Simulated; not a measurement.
# Pb2Cl2N2H2, r2SCAN: a self-consistent calculation at fixed positions

Program: an electronic-structure code (development build), plane waves with its own PAW datasets. The cell is a known structure type with other elements put in, then strained and with its atoms displaced. It was generated, and needn't be a real material.

## Input

Lengths are in Å, energies in eV and positions fractional. Keys for the starting density, mixing and convergence are left out.

```yaml
crystal:
  lattice:
    - [0.003843, 4.133622, -0.046322]
    - [5.561973, -2.061599, 0.027189]
    - [-2.175987, 2.139136, -6.644484]
  atoms:
    - { symbol: Pb, position: [0.153302, 0.087309, 0.755] }
    - { symbol: Pb, position: [0.820019, 0.895567, 0.238741] }
    - { symbol: Cl, position: [0.444473, 0.676875, 0.795615] }
    - { symbol: Cl, position: [0.562215, 0.331339, 0.192164] }
    - { symbol: "N", position: [0.172525, 0.803861, 0.41577] }
    - { symbol: "N", position: [0.817839, 0.213639, 0.601834] }
    - { symbol: H, position: [0.102355, 0.623356, 0.417366] }
    - { symbol: H, position: [0.886335, 0.378259, 0.591406] }
kpoints:
  mp_grid: { grid: [5, 4, 3], shift: [0.0, 0.5, 0.5] }
magnetization:
  spin_polarized: false
scf:
  occupations: { method: fermi_dirac, width: 0.0119 }
  lower_state_search: "off"
hamiltonian:
  pseudopotentials: { kind: paw }
  xc: r2scan
basis:
  ecutwfc: 500
```

## Result

- Free energy: -26810.6390 eV per cell, -3351.3299 eV per atom (its zero depends on the PAW datasets)
- Energy extrapolated to zero smearing: -26810.6380 eV per cell
- Valence electrons: 54
- k-points at the start of the run: 30
- Spin: not polarised

Electrons near each atom are the smooth valence density's integral over a sphere (radii in Å: Pb 1.40, Cl 1.28, N 1.02, H 0.66). The spheres may overlap, only waves up to 11 Å⁻¹ are summed, and the values aren't ionic charges.

| Atom | Electrons |
|---|---|
| Pb 1 | 11.76 |
| Pb 2 | 11.74 |
| Cl 3 | 6.14 |
| Cl 4 | 6.15 |
| N 5 | 4.85 |
| N 6 | 4.87 |
| H 7 | 0.97 |
| H 8 | 1.11 |

Long-wave Fourier components of the smooth valence density, as its integral over the cell times exp(-iG·r), in electrons:

| h k l | d, Å | Re | Im |
|---|---|---|---|
| 0 0 1 | 6.619 | -4.14 | 0.63 |
| 0 1 0 | 5.284 | 14.1 | 0.97 |
| 0 1 -1 | 4.955 | -9.92 | -0.89 |
| 1 -1 1 | 3.826 | 3.25 | 0.13 |
| 1 0 0 | 3.803 | 4.93 | 1.09 |
| 1 0 1 | 3.616 | 7.89 | 1.76 |
| 0 1 1 | 3.614 | 5.43 | 0.35 |
| 1 -1 0 | 3.560 | 9.63 | -0.07 |
| 0 1 -2 | 3.309 | 0.61 | -0.50 |
| 0 0 2 | 3.309 | -19.1 | -1.46 |
| 1 -1 2 | 3.110 | -16.2 | -1.38 |
| 1 0 -1 | 3.050 | -16.7 | -0.47 |
| 1 0 2 | 2.780 | 7.74 | -0.89 |
| 0 2 -1 | 2.771 | -15.4 | -0.67 |

This state isn't known to be the ground state.
